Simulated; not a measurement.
# K2F2Si2O8, a composed functional: a self-consistent calculation at fixed positions

Program: an electronic-structure code (development build), plane waves with its own PAW datasets. The cell is a known structure type with other elements put in, at an estimated volume, with no exact symmetry. It was generated, and needn't be a real material.

## Input

Lengths are in Å, energies in eV and positions fractional. Keys for the starting density, mixing and convergence are left out.

```yaml
crystal:
  lattice:
    - [2.54644218, 4.22828943, -0.02723085]
    - [-2.56220187, 4.23738889, 0.10074462]
    - [-0.21604818, 0.07165256, 9.13034331]
  atoms:
    - { symbol: K, position: [0.994249, 0.99994, 0.253085] }
    - { symbol: K, position: [0.032735, 0.968508, 0.74798] }
    - { symbol: F, position: [0.357809, 0.30969, 0.072357] }
    - { symbol: F, position: [0.644305, 0.681224, 0.55739] }
    - { symbol: Si, position: [0.333381, 0.37222, 0.436841] }
    - { symbol: Si, position: [0.692205, 0.634208, 0.947918] }
    - { symbol: O, position: [0.599426, 0.422109, 0.993785] }
    - { symbol: O, position: [0.972572, 0.622966, 0.985303] }
    - { symbol: O, position: [0.381765, 0.967332, 0.003817] }
    - { symbol: O, position: [0.00703, 0.635566, 0.494548] }
    - { symbol: O, position: [0.622201, 0.377457, 0.47968] }
    - { symbol: O, position: [0.396151, 0.005156, 0.495425] }
    - { symbol: O, position: [0.33088, 0.357529, 0.264371] }
    - { symbol: O, position: [0.671717, 0.653197, 0.762156] }
kpoints:
  mp_grid: { grid: [4, 4, 2], shift: [0.5, 0.5, 0.5] }
magnetization:
  spin_polarized: false
scf:
  occupations: { method: fermi_dirac }
  lower_state_search: "off"
hamiltonian:
  pseudopotentials: { kind: paw }
  xc:
    exchange: { pbe: { weight: 1.0, kappa: 0.477, mu: 0.1513 } }
    correlation: pbe
basis:
  ecutwfc: 420
```

## Result

- Free energy: -10346.8625 eV per cell, -739.0616 eV per atom (its zero depends on the PAW datasets)
- Energy extrapolated to zero smearing: -10346.6817 eV per cell
- Valence electrons: 88
- k-points at the start of the run: 16
- Spin: not polarised

Electrons near each atom are the smooth valence density's integral over a sphere (radii in Å: K 1.40, F 0.96, Si 1.40, O 0.95). The spheres may overlap, only waves up to 11 Å⁻¹ are summed, and the values aren't ionic charges.

| Atom | Electrons |
|---|---|
| K 1 | 7.83 |
| K 2 | 7.82 |
| F 3 | 6.44 |
| F 4 | 6.51 |
| Si 5 | 7.64 |
| Si 6 | 9.19 |
| O 7 | 5.87 |
| O 8 | 5.87 |
| O 9 | 5.49 |
| O 10 | 5.64 |
| O 11 | 5.77 |
| O 12 | 5.57 |
| O 13 | 5.70 |
| O 14 | 5.58 |

Long-wave Fourier components of the smooth valence density, as its integral over the cell times exp(-iG·r), in electrons:

| h k l | d, Å | Re | Im |
|---|---|---|---|
| 0 0 1 | 9.121 | -0.43 | -1.26 |
| 0 0 2 | 4.561 | 19.1 | -0.90 |
| 0 1 0 | 4.377 | -6.15 | 3.89 |
| 1 0 0 | 4.365 | -6.65 | -0.16 |
| 1 1 0 | 4.232 | -2.91 | -0.40 |
| 0 1 1 | 4.026 | -16.2 | -4.51 |
| 1 0 -1 | 3.989 | 12.0 | -5.70 |
| 1 0 1 | 3.888 | -12.1 | -3.24 |
| 0 1 -1 | 3.871 | 13.9 | -4.79 |
| 1 1 1 | 3.864 | 13.7 | 1.98 |
| 1 1 -1 | 3.815 | -14.8 | 3.35 |
| 0 1 2 | 3.240 | -14.2 | 0.71 |
| 1 0 -2 | 3.207 | -14.5 | -1.22 |
| 1 1 2 | 3.128 | -15.1 | 1.31 |

This state isn't known to be the ground state.
